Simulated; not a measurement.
# Na3F3O3Mo, r2SCAN: a self-consistent calculation at fixed positions

Program: an electronic-structure code (development build), plane waves with its own PAW datasets. The cell is strained, with displaced atoms. It was generated, and needn't be a real material.

## Input

Lengths are in Å, energies in eV and positions fractional. Keys for the starting density, mixing and convergence are left out.

```yaml
crystal:
  lattice:
    - [0.029628, -3.114431, 4.480084]
    - [2.981712, -1.804494, -4.559174]
    - [6.053958, -0.231002, -0.123163]
  atoms:
    - { symbol: Na, position: [0.231119, 0.456316, 0.313758] }
    - { symbol: F, position: [0.823769, 0.95729, 0.690423] }
    - { symbol: F, position: [0.35829, 0.181965, 0.691312] }
    - { symbol: F, position: [0.126884, 0.476543, 0.689066] }
    - { symbol: O, position: [0.263365, 0.161234, 0.156488] }
    - { symbol: O, position: [0.686992, 0.949255, 0.15879] }
    - { symbol: O, position: [0.901807, 0.603524, 0.150757] }
    - { symbol: Mo, position: [0.00247, 0.999372, 0.998456] }
    - { symbol: Na, position: [0.73792, 0.464466, 0.795256] }
    - { symbol: Na, position: [0.510755, 0.021486, 0.472147] }
kpoints:
  mp_grid: { grid: [4, 5, 4], shift: [0.5, 0.5, 0.5] }
magnetization:
  spin_polarized: true
  magnetic_field: -357.53
scf:
  occupations: { method: fermi_dirac }
hamiltonian:
  pseudopotentials: { kind: paw }
  xc: r2scan
basis:
  ecutwfc: 500
```

## Result

- Free energy: -13577.6995 eV per cell, -1357.7699 eV per atom (its zero depends on the PAW datasets)
- Energy extrapolated to zero smearing: -13577.6995 eV per cell
- Valence electrons: 80
- k-points at the start of the run: 40
- Spin: collinear, with every site's spin moment under 0.01 μB

Electrons near each atom are the smooth valence density's integral over a sphere (radii in Å: Na 1.40, F 0.96, O 0.95, Mo 1.40). The spheres may overlap, only waves up to 11 Å⁻¹ are summed, and the values aren't ionic charges.

| Atom | Electrons |
|---|---|
| Na 1 | 8.41 |
| F 2 | 6.75 |
| F 3 | 6.78 |
| F 4 | 6.79 |
| O 5 | 5.66 |
| O 6 | 5.74 |
| O 7 | 5.85 |
| Mo 8 | 14.00 |
| Na 9 | 8.39 |
| Na 10 | 8.42 |

Long-wave Fourier components of the smooth valence density, as its integral over the cell times exp(-iG·r), in electrons:

| h k l | d, Å | Re | Im |
|---|---|---|---|
| 0 1 1 | 4.891 | 9.31 | 0.98 |
| 0 0 1 | 4.727 | 3.98 | 3.43 |
| 1 -1 0 | 4.491 | 8.22 | 0.52 |
| 1 0 0 | 4.489 | 7.90 | -0.72 |
| 1 0 1 | 4.075 | 7.96 | 8.76 |
| 1 -1 -1 | 4.032 | 8.40 | -8.43 |
| 0 1 0 | 3.952 | 8.36 | -9.12 |
| 0 1 2 | 3.028 | 20.3 | -5.03 |
| 1 1 1 | 2.870 | 15.5 | -1.70 |
| 1 -2 -1 | 2.857 | 14.3 | -3.10 |
| 1 -1 1 | 2.804 | 19.5 | -6.53 |
| 1 0 -1 | 2.789 | 20.1 | 4.89 |
| 2 -1 0 | 2.728 | 14.5 | 1.16 |
| 1 1 2 | 2.544 | 16.2 | 6.93 |

This state isn't known to be the ground state.
